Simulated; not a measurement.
# Y2Zn10, a composed functional: a self-consistent calculation at fixed positions

Program: an electronic-structure code (development build), plane waves with its own PAW datasets. The cell is a crystal's, with a point defect. It was generated, and needn't be a real material.

## Input

Lengths are in Å, energies in eV and positions fractional. Keys for the starting density, mixing and convergence are left out.

```yaml
crystal:
  lattice:
    - [2.541557, 4.423404, -0.003643]
    - [-2.544556, 4.425136, -0.026616]
    - [0.038831, -0.029529, 8.66002]
  atoms:
    - { symbol: "Y", position: [0.525617, 0.487691, 0.258684] }
    - { symbol: Zn, position: [0.486532, 0.492055, 0.751197] }
    - { symbol: Zn, position: [0.503853, 0.993639, 0.248183] }
    - { symbol: Zn, position: [0.509979, 0.97996, 0.73282] }
    - { symbol: Zn, position: [0.025865, 0.476567, 0.255756] }
    - { symbol: Zn, position: [0.969302, 0.549819, 0.76341] }
    - { symbol: Zn, position: [0.35, 0.329118, 0.00625] }
    - { symbol: Zn, position: [0.333087, 0.366789, 0.511427] }
    - { symbol: Zn, position: [0.646162, 0.658961, 0.001589] }
    - { symbol: Zn, position: [0.645766, 0.643908, 0.508407] }
    - { symbol: "Y", position: [0.971807, 0.017028, 0.991908] }
    - { symbol: Zn, position: [0.015794, 0.988456, 0.503575] }
kpoints:
  mp_grid: { grid: [4, 4, 2], shift: [0.0, 0.5, 0.5] }
magnetization:
  spin_polarized: false
scf:
  occupations: { method: fermi_dirac }
  lower_state_search: "off"
hamiltonian:
  pseudopotentials: { kind: paw }
  xc: { exchange: pbe, correlation: pbe }
basis:
  ecutwfc: 420
```

## Result

- Free energy: -40884.5833 eV per cell, -3407.0486 eV per atom (its zero depends on the PAW datasets)
- Energy extrapolated to zero smearing: -40884.4825 eV per cell
- Valence electrons: 142
- k-points at the start of the run: 16
- Spin: not polarised

Electrons near each atom are the smooth valence density's integral over a sphere (radii in Å: Y 1.40, Zn 1.40). The spheres may overlap, only waves up to 11 Å⁻¹ are summed, and the values aren't ionic charges.

| Atom | Electrons |
|---|---|
| Y 1 | 9.59 |
| Zn 2 | 11.57 |
| Zn 3 | 11.62 |
| Zn 4 | 11.55 |
| Zn 5 | 11.63 |
| Zn 6 | 11.56 |
| Zn 7 | 11.58 |
| Zn 8 | 11.50 |
| Zn 9 | 11.61 |
| Zn 10 | 11.56 |
| Y 11 | 8.95 |
| Zn 12 | 11.00 |

Long-wave Fourier components of the smooth valence density, as its integral over the cell times exp(-iG·r), in electrons:

| h k l | d, Å | Re | Im |
|---|---|---|---|
| 0 0 1 | 8.660 | -2.52 | 2.99 |
| 1 1 0 | 4.424 | -18.3 | 0.97 |
| 0 1 0 | 4.411 | -22.7 | 2.16 |
| 1 0 0 | 4.408 | -23.5 | 1.02 |
| 0 0 2 | 4.330 | 0.04 | -2.11 |
| 1 1 -1 | 3.951 | -2.27 | -2.44 |
| 0 1 -1 | 3.948 | 4.10 | 0.29 |
| 1 0 1 | 3.936 | -3.94 | 0.35 |
| 1 1 1 | 3.929 | -7.03 | 3.96 |
| 1 0 -1 | 3.921 | -0.12 | 5.29 |
| 0 1 1 | 3.913 | -6.62 | -4.34 |
| 0 1 -2 | 3.107 | 8.49 | 0.98 |
| 1 1 -2 | 3.105 | 22.3 | -3.39 |
| 1 0 2 | 3.096 | 7.19 | 3.52 |

This state isn't known to be the ground state.
